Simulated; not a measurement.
# NaYbCl2, r2SCAN: a self-consistent calculation at fixed positions

Program: an electronic-structure code (development build), plane waves with its own PAW datasets. The cell is a known structure type with other elements put in, at an estimated volume. It was generated, and needn't be a real material.

## Input

Lengths are in Å, energies in eV and positions fractional. Keys for the starting density, mixing and convergence are left out.

```yaml
crystal:
  lattice:
    - [2.04126, 3.535564, 0.0]
    - [-2.04126, 3.535564, 0.0]
    - [0.0, -2.35704, 6.967898]
  atoms:
    - { symbol: Na, position: [0.0, 0.0, 0.0] }
    - { symbol: Yb, position: [0.5, 0.5, 0.5] }
    - { symbol: Cl, position: [0.24238, 0.24238, 0.72714] }
    - { symbol: Cl, position: [0.75762, 0.75762, 0.27286] }
kpoints:
  mp_grid: { grid: [5, 5, 3], shift: [0.5, 0.5, 0.0] }
magnetization:
  spin_polarized: false
scf:
  occupations: { method: fermi_dirac }
  lower_state_search: standard
hamiltonian:
  pseudopotentials: { kind: paw }
  xc: r2scan
basis:
  ecutwfc: 500
```

## Result

- Free energy: -17468.3466 eV per cell, -4367.0867 eV per atom (its zero depends on the PAW datasets)
- Energy extrapolated to zero smearing: -17468.3106 eV per cell
- Valence electrons: 47
- k-points at the start of the run: 24
- Spin: not polarised

Electrons near each atom are the smooth valence density's integral over a sphere (radii in Å: Na 1.40, Yb 1.40, Cl 1.28). The spheres may overlap, only waves up to 11 Å⁻¹ are summed, and the values aren't ionic charges.

| Atom | Electrons |
|---|---|
| Na 1 | 8.18 |
| Yb 2 | 22.09 |
| Cl 3 | 6.26 |
| Cl 4 | 6.26 |

Long-wave Fourier components of the smooth valence density, as its integral over the cell times exp(-iG·r), in electrons:

| h k l | d, Å | Re | Im |
|---|---|---|---|
| 0 0 1 | 6.968 | -15.5 | 0.00 |
| 1 0 0 | 3.486 | -10.5 | 0.00 |
| 0 1 0 | 3.486 | -10.5 | 0.00 |
| 1 1 -1 | 3.486 | -10.5 | 0.00 |
| 0 0 2 | 3.484 | 16.8 | 0.00 |
| 1 0 -1 | 3.349 | 16.4 | 0.00 |
| 0 1 -1 | 3.349 | 16.4 | 0.00 |
| 1 1 0 | 3.349 | 16.4 | 0.00 |
| 0 1 1 | 2.928 | 29.5 | 0.00 |
| 1 0 1 | 2.928 | 29.5 | 0.00 |
| 1 1 -2 | 2.928 | 29.5 | 0.00 |
| 0 1 -2 | 2.700 | -7.74 | 0.00 |
| 1 0 -2 | 2.700 | -7.74 | 0.00 |
| 1 1 1 | 2.700 | -7.74 | 0.00 |

This state isn't known to be the ground state.
